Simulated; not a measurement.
# TaSe2Pb, r2SCAN: a self-consistent calculation at fixed positions

Program: an electronic-structure code (development build), plane waves with its own PAW datasets. The cell matches entry 1537921 of the Crystallography Open Database, at 1.010 times its volume per atom.

## Input

Lengths are in Å, energies in eV and positions fractional. Keys for the starting density, mixing and convergence are left out.

```yaml
crystal:
  lattice:
    - [3.451629, 0.0, 0.0]
    - [-1.725815, 2.989201, 0.0]
    - [0.0, 0.0, 9.381609]
  atoms:
    - { symbol: Ta, position: [0.3333, 0.6667, 0.5] }
    - { symbol: Se, position: [0.0, 0.0, 0.31] }
    - { symbol: Se, position: [0.0, 0.0, 0.69] }
    - { symbol: Pb, position: [0.0, 0.0, 0.0] }
kpoints:
  mp_grid: { grid: [6, 6, 2], shift: [0.0, 0.0, 0.0] }
magnetization:
  spin_polarized: false
scf:
  occupations: { method: gaussian, width: 0.1623 }
  lower_state_search: "off"
hamiltonian:
  pseudopotentials: { kind: paw }
  xc: r2scan
basis:
  ecutwfc: 500
```

## Result

- Free energy: -32824.2749 eV per cell, -8206.0687 eV per atom (its zero depends on the PAW datasets)
- Energy extrapolated to zero smearing: -32824.2592 eV per cell
- Valence electrons: 59
- k-points at the start of the run: 26
- Spin: not polarised

Electrons near each atom are the smooth valence density's integral over a sphere (radii in Å: Ta 1.40, Se 1.40, Pb 1.40). The spheres may overlap, only waves up to 11 Å⁻¹ are summed, and the values aren't ionic charges.

| Atom | Electrons |
|---|---|
| Ta 1 | 11.08 |
| Se 2 | 15.15 |
| Se 3 | 15.15 |
| Pb 4 | 11.96 |

Long-wave Fourier components of the smooth valence density, as its integral over the cell times exp(-iG·r), in electrons:

| h k l | d, Å | Re | Im |
|---|---|---|---|
| 0 0 1 | 9.382 | -10.3 | 0.00 |
| 0 0 2 | 4.691 | 0.36 | 0.00 |
| 0 0 3 | 3.127 | 21.4 | 0.00 |
| 0 1 0 | 2.989 | 25.9 | 5.60 |
| 1 0 0 | 2.989 | 25.9 | -5.60 |
| 1 -1 0 | 2.989 | 25.9 | 5.60 |
| 0 1 1 | 2.848 | 2.34 | -5.26 |
| 0 1 -1 | 2.848 | 2.34 | -5.26 |
| 1 0 1 | 2.848 | 2.34 | 5.26 |
| 1 0 -1 | 2.848 | 2.34 | 5.26 |
| 1 -1 1 | 2.848 | 2.34 | -5.26 |
| 1 -1 -1 | 2.848 | 2.34 | -5.26 |
| 0 1 2 | 2.521 | -10.5 | 4.42 |
| 0 1 -2 | 2.521 | -10.5 | 4.42 |

This state isn't known to be the ground state.
